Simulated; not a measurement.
# Hg2P2O8Li2, r2SCAN: a self-consistent calculation at fixed positions

Program: an electronic-structure code (development build), plane waves with its own PAW datasets. The cell is strained, with displaced atoms. It was generated, and needn't be a real material.

## Input

Lengths are in Å, energies in eV and positions fractional. Keys for the starting density, mixing and convergence are left out.

```yaml
crystal:
  lattice:
    - [4.59124, 0.040172, -0.064987]
    - [0.040172, 4.719635, -0.064581]
    - [-0.113879, -0.113166, 8.252034]
  atoms:
    - { symbol: Hg, position: [0.544352, 0.017494, 0.191929] }
    - { symbol: Hg, position: [0.043001, 0.489666, 0.843818] }
    - { symbol: P, position: [0.985998, 0.482159, 0.280619] }
    - { symbol: P, position: [0.49598, 0.979284, 0.720712] }
    - { symbol: O, position: [0.147962, 0.319078, 0.133055] }
    - { symbol: O, position: [0.256567, 0.862208, 0.857734] }
    - { symbol: O, position: [0.776989, 0.715542, 0.133992] }
    - { symbol: O, position: [0.654996, 0.195435, 0.834588] }
    - { symbol: O, position: [0.186807, 0.727251, 0.383404] }
    - { symbol: O, position: [0.63651, 0.792386, 0.62922] }
    - { symbol: O, position: [0.778876, 0.226265, 0.370942] }
    - { symbol: O, position: [0.268859, 0.157284, 0.598771] }
    - { symbol: Li, position: [0.515021, 0.470613, 0.514048] }
    - { symbol: Li, position: [0.953726, 0.983884, 0.486495] }
kpoints:
  mp_grid: { grid: [4, 4, 3], shift: [0.5, 0.5, 0.0] }
magnetization:
  spin_polarized: false
scf:
  occupations: { method: fermi_dirac }
  lower_state_search: "off"
hamiltonian:
  pseudopotentials: { kind: paw }
  xc: r2scan
basis:
  ecutwfc: 500
```

## Result

- Free energy: -34131.9986 eV per cell, -2437.9999 eV per atom (its zero depends on the PAW datasets)
- Energy extrapolated to zero smearing: -34131.9986 eV per cell
- Valence electrons: 104
- k-points at the start of the run: 24
- Spin: not polarised

Electrons near each atom are the smooth valence density's integral over a sphere (radii in Å: Hg 1.40, P 1.39, O 0.95, Li 1.40). The spheres may overlap, only waves up to 11 Å⁻¹ are summed, and the values aren't ionic charges.

| Atom | Electrons |
|---|---|
| Hg 1 | 18.95 |
| Hg 2 | 18.43 |
| P 3 | 6.68 |
| P 4 | 9.80 |
| O 5 | 5.75 |
| O 6 | 5.74 |
| O 7 | 5.74 |
| O 8 | 5.85 |
| O 9 | 5.72 |
| O 10 | 6.20 |
| O 11 | 5.81 |
| O 12 | 5.81 |
| Li 13 | 3.42 |
| Li 14 | 4.58 |

Long-wave Fourier components of the smooth valence density, as its integral over the cell times exp(-iG·r), in electrons:

| h k l | d, Å | Re | Im |
|---|---|---|---|
| 0 0 1 | 8.247 | 7.34 | -1.39 |
| 0 1 0 | 4.718 | 6.43 | -2.83 |
| 1 0 0 | 4.589 | -0.30 | 0.12 |
| 0 1 -1 | 4.144 | -4.40 | 12.1 |
| 0 0 2 | 4.124 | -20.6 | 3.28 |
| 1 0 -1 | 4.058 | -4.55 | -10.3 |
| 0 1 1 | 4.048 | -6.69 | -13.8 |
| 1 0 1 | 3.964 | 13.8 | 9.45 |
| 1 1 0 | 3.317 | -28.1 | 5.62 |
| 1 -1 0 | 3.263 | -29.7 | 6.15 |
| 0 1 -2 | 3.147 | -6.46 | 19.1 |
| 1 1 -1 | 3.120 | -21.4 | 2.20 |
| 1 0 -2 | 3.110 | -0.71 | -25.8 |
| 0 1 2 | 3.064 | -3.57 | -15.4 |

This state isn't known to be the ground state.
